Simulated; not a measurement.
# O6F2Rb6B2, a composed functional: a self-consistent calculation at fixed positions

Program: an electronic-structure code (development build), plane waves with its own PAW datasets. The cell is a known structure type with other elements put in, then strained and with its atoms displaced. It was generated, and needn't be a real material.

## Input

Lengths are in Å, energies in eV and positions fractional. Keys for the starting density, mixing and convergence are left out.

```yaml
crystal:
  lattice:
    - [3.847644, 2.261274, 5.791992]
    - [-3.976408, 2.30952, 5.85946]
    - [-0.0226, -4.555343, 5.819761]
  atoms:
    - { symbol: O, position: [0.93321, 0.730456, 0.595376] }
    - { symbol: O, position: [0.553648, 0.917986, 0.76623] }
    - { symbol: O, position: [0.753869, 0.589749, 0.918572] }
    - { symbol: O, position: [0.051701, 0.254904, 0.436758] }
    - { symbol: O, position: [0.404372, 0.096284, 0.234197] }
    - { symbol: O, position: [0.245891, 0.441987, 0.080094] }
    - { symbol: F, position: [0.033317, 0.989198, 0.986047] }
    - { symbol: F, position: [0.489696, 0.509626, 0.494119] }
    - { symbol: Rb, position: [0.335123, 0.74779, 0.172422] }
    - { symbol: Rb, position: [0.176747, 0.315421, 0.737491] }
    - { symbol: Rb, position: [0.771632, 0.156851, 0.33631] }
    - { symbol: Rb, position: [0.678139, 0.250161, 0.802747] }
    - { symbol: Rb, position: [0.812621, 0.683912, 0.241315] }
    - { symbol: Rb, position: [0.252601, 0.834885, 0.666954] }
    - { symbol: B, position: [0.76696, 0.738408, 0.745911] }
    - { symbol: B, position: [0.258692, 0.240145, 0.235406] }
kpoints:
  mp_grid: { grid: [3, 3, 3], shift: [0.5, 0.5, 0.5] }
magnetization:
  spin_polarized: false
scf:
  occupations: { method: gaussian, width: 0.1489 }
  lower_state_search: "off"
hamiltonian:
  pseudopotentials: { kind: paw }
  xc: { exchange: r2scan, correlation: pbe }
basis:
  ecutwfc: 500
```

## Result

- Free energy: -25020.2676 eV per cell, -1563.7667 eV per atom (its zero depends on the PAW datasets)
- Energy extrapolated to zero smearing: -25020.1858 eV per cell
- Valence electrons: 110
- k-points at the start of the run: 14
- Spin: not polarised

Electrons near each atom are the smooth valence density's integral over a sphere (radii in Å: O 0.95, F 0.96, Rb 1.40, B 1.15). The spheres may overlap, only waves up to 11 Å⁻¹ are summed, and the values aren't ionic charges.

| Atom | Electrons |
|---|---|
| O 1 | 5.95 |
| O 2 | 5.64 |
| O 3 | 5.87 |
| O 4 | 5.61 |
| O 5 | 6.09 |
| O 6 | 5.70 |
| F 7 | 6.75 |
| F 8 | 6.75 |
| Rb 9 | 7.51 |
| Rb 10 | 7.50 |
| Rb 11 | 7.48 |
| Rb 12 | 7.48 |
| Rb 13 | 7.48 |
| Rb 14 | 7.50 |
| B 15 | 5.94 |
| B 16 | 5.75 |

Long-wave Fourier components of the smooth valence density, as its integral over the cell times exp(-iG·r), in electrons:

| h k l | d, Å | Re | Im |
|---|---|---|---|
| 0 1 0 | 6.393 | 0.34 | 1.66 |
| 0 0 1 | 6.366 | -0.50 | 1.96 |
| 1 0 0 | 6.271 | 0.83 | -2.45 |
| 1 1 1 | 5.823 | -1.88 | -0.65 |
| 1 1 0 | 5.390 | -2.00 | -3.29 |
| 0 1 1 | 5.381 | -0.48 | 3.63 |
| 1 0 1 | 5.338 | -3.55 | -0.47 |
| 0 1 -1 | 3.961 | 6.76 | 2.02 |
| 1 0 -1 | 3.919 | 4.59 | -2.56 |
| 1 -1 0 | 3.911 | 6.22 | -0.34 |
| 1 2 1 | 3.706 | 27.1 | -0.04 |
| 1 1 2 | 3.678 | 27.6 | 2.05 |
| 2 1 1 | 3.644 | 25.3 | -3.68 |
| 1 1 -1 | 3.357 | -3.20 | 0.52 |

This state isn't known to be the ground state.
